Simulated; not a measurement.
# Au2TmIn, PBE +U: a self-consistent calculation at fixed positions

Program: an electronic-structure code (development build), plane waves with its own PAW datasets. The cell is strained, with displaced atoms. It was generated, and needn't be a real material.

## Input

Lengths are in Å, energies in eV and positions fractional. Keys for the starting density, mixing and convergence are left out.

```yaml
crystal:
  lattice:
    - [0.043916, 3.561803, 3.462433]
    - [3.47513, 0.070583, 3.435765]
    - [3.501113, 3.561117, 0.044601]
  atoms:
    - { symbol: Au, position: [0.267496, 0.254654, 0.214976] }
    - { symbol: Au, position: [0.693955, 0.847193, 0.723518] }
    - { symbol: Tm, position: [0.455598, 0.493565, 0.466846] }
    - { symbol: In, position: [0.898346, 0.003329, 0.043522] }
kpoints:
  mp_grid: { grid: [5, 5, 5], shift: [0.0, 0.0, 0.5] }
magnetization:
  spin_polarized: true
scf:
  occupations: { method: fermi_dirac }
hamiltonian:
  pseudopotentials: { kind: paw }
  xc: pbe
  hubbard:
    projectors: all-electron-ortho-atomic
    sites: [{ species: Tm, l: f, u_eff: 6.18 }]
basis:
  ecutwfc: 420
```

## Result

- Free energy: -44808.8533 eV per cell, -11202.2133 eV per atom (its zero depends on the PAW datasets)
- Energy extrapolated to zero smearing: -44808.8246 eV per cell
- Valence electrons: 74
- k-points at the start of the run: 63
- Spin: collinear
- Total spin moment of the cell: about 1.1 μB

Electrons near each atom are the smooth valence density's integral over a sphere (radii in Å: Au 1.40, Tm 1.40, In 1.40). The spheres may overlap, only waves up to 11 Å⁻¹ are summed, and the values aren't ionic charges. The spin moments are the program's own, from other spheres that don't overlap.

| Atom | Electrons | Spin moment, μB |
|---|---|---|
| Au 1 | 17.96 | 0.00 |
| Au 2 | 17.96 | 0.00 |
| Tm 3 | 21.14 | 1.03 |
| In 4 | 11.58 | 0.00 |

Eigenvalues of the Hubbard occupation matrices (spin up; spin down):

- Tm 3 4f: 0.99 0.99 0.99 0.99 0.99 1.00 1.00; 0.00 0.98 0.98 0.99 0.99 0.99 0.99

Long-wave Fourier components of the smooth valence density, as the integral over the cell of the density times exp(-iG·r), in electrons:

| h k l | d, Å | Re | Im |
|---|---|---|---|
| 1 1 1 | 4.070 | -9.48 | -6.07 |
| 1 0 0 | 4.003 | -16.6 | -0.28 |
| 0 0 1 | 4.001 | -8.11 | -6.14 |
| 0 1 0 | 3.963 | -1.10 | -3.52 |
| 1 0 1 | 3.525 | -1.52 | 3.10 |
| 0 1 1 | 3.466 | -0.07 | 4.94 |
| 1 1 0 | 3.426 | -2.49 | 15.4 |
| 1 1 2 | 2.496 | 35.6 | 13.5 |
| 2 1 1 | 2.482 | 32.1 | 17.5 |
| 1 -1 0 | 2.447 | 33.1 | 14.0 |
| 1 2 1 | 2.442 | 34.0 | 3.77 |
| 0 1 -1 | 2.432 | 35.3 | -9.68 |
| 1 0 -1 | 2.431 | 35.6 | 4.44 |
| 2 1 2 | 2.142 | -4.49 | -7.82 |

This state isn't known to be the ground state. An open f shell has many self-consistent states, and a run often ends in a higher one.
